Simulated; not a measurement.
# YOs2Si2, PBE: a self-consistent calculation at fixed positions

Program: an electronic-structure code (development build), plane waves with its own PAW datasets. The cell matches entry 1538234 of the Crystallography Open Database, at 1.048 times its volume per atom.

## Input

Lengths are in Å, energies in eV and positions fractional. Keys for the starting density, mixing and convergence are left out.

```yaml
crystal:
  lattice:
    - [0.0, 4.201129, 0.0]
    - [4.201129, 0.0, 0.0]
    - [2.100564, 2.100564, -4.922414]
  atoms:
    - { symbol: "Y", position: [0.0, 0.0, 0.0] }
    - { symbol: Os, position: [0.75, 0.25, 0.5] }
    - { symbol: Os, position: [0.25, 0.75, 0.5] }
    - { symbol: Si, position: [0.375, 0.375, 0.25] }
    - { symbol: Si, position: [0.625, 0.625, 0.75] }
kpoints:
  mp_grid: { grid: [5, 5, 4], shift: [0.0, 0.0, 0.0] }
magnetization:
  spin_polarized: false
scf:
  occupations: { method: fermi_dirac }
  lower_state_search: "off"
hamiltonian:
  pseudopotentials: { kind: paw }
  xc: pbe
basis:
  ecutwfc: 420
```

## Result

- Free energy: -27892.9214 eV per cell, -5578.5843 eV per atom (its zero depends on the PAW datasets)
- Energy extrapolated to zero smearing: -27892.8707 eV per cell
- Valence electrons: 51
- k-points at the start of the run: 33
- Spin: not polarised

Electrons near each atom are the smooth valence density's integral over a sphere (radii in Å: Y 1.40, Os 1.40, Si 1.40). The spheres may overlap, only waves up to 11 Å⁻¹ are summed, and the values aren't ionic charges.

| Atom | Electrons |
|---|---|
| Y 1 | 8.82 |
| Os 2 | 15.02 |
| Os 3 | 15.02 |
| Si 4 | 3.96 |
| Si 5 | 3.96 |

Long-wave Fourier components of the smooth valence density, as its integral over the cell times exp(-iG·r), in electrons:

| h k l | d, Å | Re | Im |
|---|---|---|---|
| 0 0 1 | 4.922 | -17.8 | 0.00 |
| 0 1 0 | 3.864 | 4.08 | 0.00 |
| 0 1 1 | 3.864 | 4.08 | 0.00 |
| 1 0 0 | 3.864 | 4.08 | 0.00 |
| 1 0 1 | 3.864 | 4.08 | 0.00 |
| 1 1 1 | 2.971 | -10.8 | 0.00 |
| 1 -1 0 | 2.971 | -10.8 | 0.00 |
| 0 1 2 | 2.586 | 5.24 | 0.00 |
| 0 1 -1 | 2.586 | 5.24 | 0.00 |
| 1 0 2 | 2.586 | 5.24 | 0.00 |
| 1 0 -1 | 2.586 | 5.24 | 0.00 |
| 1 -1 1 | 2.543 | 19.1 | 0.00 |
| 1 -1 -1 | 2.543 | 19.1 | 0.00 |
| 1 1 0 | 2.543 | 19.1 | 0.00 |

This state isn't known to be the ground state.
